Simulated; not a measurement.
# Rh2O6La2, PBE +U: a self-consistent calculation at fixed positions

Program: an electronic-structure code (development build), plane waves with its own PAW datasets. The cell is a known structure type with other elements put in, at an estimated volume. It was generated, and needn't be a real material.

## Input

Lengths are in Å, energies in eV and positions fractional. Keys for the starting density, mixing and convergence are left out.

```yaml
crystal:
  lattice:
    - [4.09780808, 0.0, 0.0]
    - [0.0, 4.09780808, 0.0]
    - [0.0, 0.0, 8.19561616]
  atoms:
    - { symbol: Rh, position: [0.0, 0.0, 0.0], spin: 4.0 }
    - { symbol: Rh, position: [0.0, 0.0, 0.5], spin: -4.0 }
    - { symbol: O, position: [0.5, 0.0, 0.0] }
    - { symbol: O, position: [0.5, 0.0, 0.5] }
    - { symbol: O, position: [0.0, 0.5, 0.0] }
    - { symbol: O, position: [0.0, 0.5, 0.5] }
    - { symbol: O, position: [0.0, 0.0, 0.25] }
    - { symbol: O, position: [0.0, 0.0, 0.75] }
    - { symbol: La, position: [0.5, 0.5, 0.25] }
    - { symbol: La, position: [0.5, 0.5, 0.75] }
kpoints:
  mp_grid: { grid: [5, 5, 3], shift: [0.5, 0.5, 0.0] }
magnetization:
  spin_polarized: true
scf:
  occupations: { method: gaussian, width: 0.0153 }
  lower_state_search: "off"
hamiltonian:
  pseudopotentials: { kind: paw }
  xc: pbe
  hubbard:
    projectors: all-electron-ortho-atomic
    sites: [{ species: Rh, l: d, u_eff: 3.62 }]
basis:
  ecutwfc: 420
```

## Result

- Free energy: -28710.0615 eV per cell, -2871.0062 eV per atom (its zero depends on the PAW datasets)
- Energy extrapolated to zero smearing: -28710.0615 eV per cell
- Valence electrons: 92
- k-points at the start of the run: 12
- Spin: collinear, with every site's spin moment under 0.01 μB

Electrons near each atom are the smooth valence density's integral over a sphere (radii in Å: Rh 1.40, O 0.95, La 1.40). The spheres may overlap, only waves up to 11 Å⁻¹ are summed, and the values aren't ionic charges.

| Atom | Electrons |
|---|---|
| Rh 1 | 16.56 |
| Rh 2 | 16.56 |
| O 3 | 5.64 |
| O 4 | 5.64 |
| O 5 | 5.64 |
| O 6 | 5.64 |
| O 7 | 5.64 |
| O 8 | 5.64 |
| La 9 | 7.99 |
| La 10 | 7.99 |

Long-wave Fourier components of the smooth valence density, as the integral over the cell of the density times exp(-iG·r), in electrons:

| h k l | d, Å | Re | Im |
|---|---|---|---|
| 0 0 2 | 4.098 | 24.2 | 0.00 |
| 0 1 0 | 4.098 | 24.2 | 0.00 |
| 1 0 0 | 4.098 | 24.2 | 0.00 |
| 0 1 2 | 2.898 | 19.2 | 0.00 |
| 0 1 -2 | 2.898 | 19.2 | 0.00 |
| 1 0 2 | 2.898 | 19.2 | 0.00 |
| 1 0 -2 | 2.898 | 19.2 | 0.00 |
| 1 1 0 | 2.898 | 19.2 | 0.00 |
| 1 -1 0 | 2.898 | 19.2 | 0.00 |
| 1 1 2 | 2.366 | -10.2 | 0.00 |
| 1 1 -2 | 2.366 | -10.2 | 0.00 |
| 1 -1 2 | 2.366 | -10.2 | 0.00 |
| 1 -1 -2 | 2.366 | -10.2 | 0.00 |
| 0 0 4 | 2.049 | 35.4 | 0.00 |

This state isn't known to be the ground state.
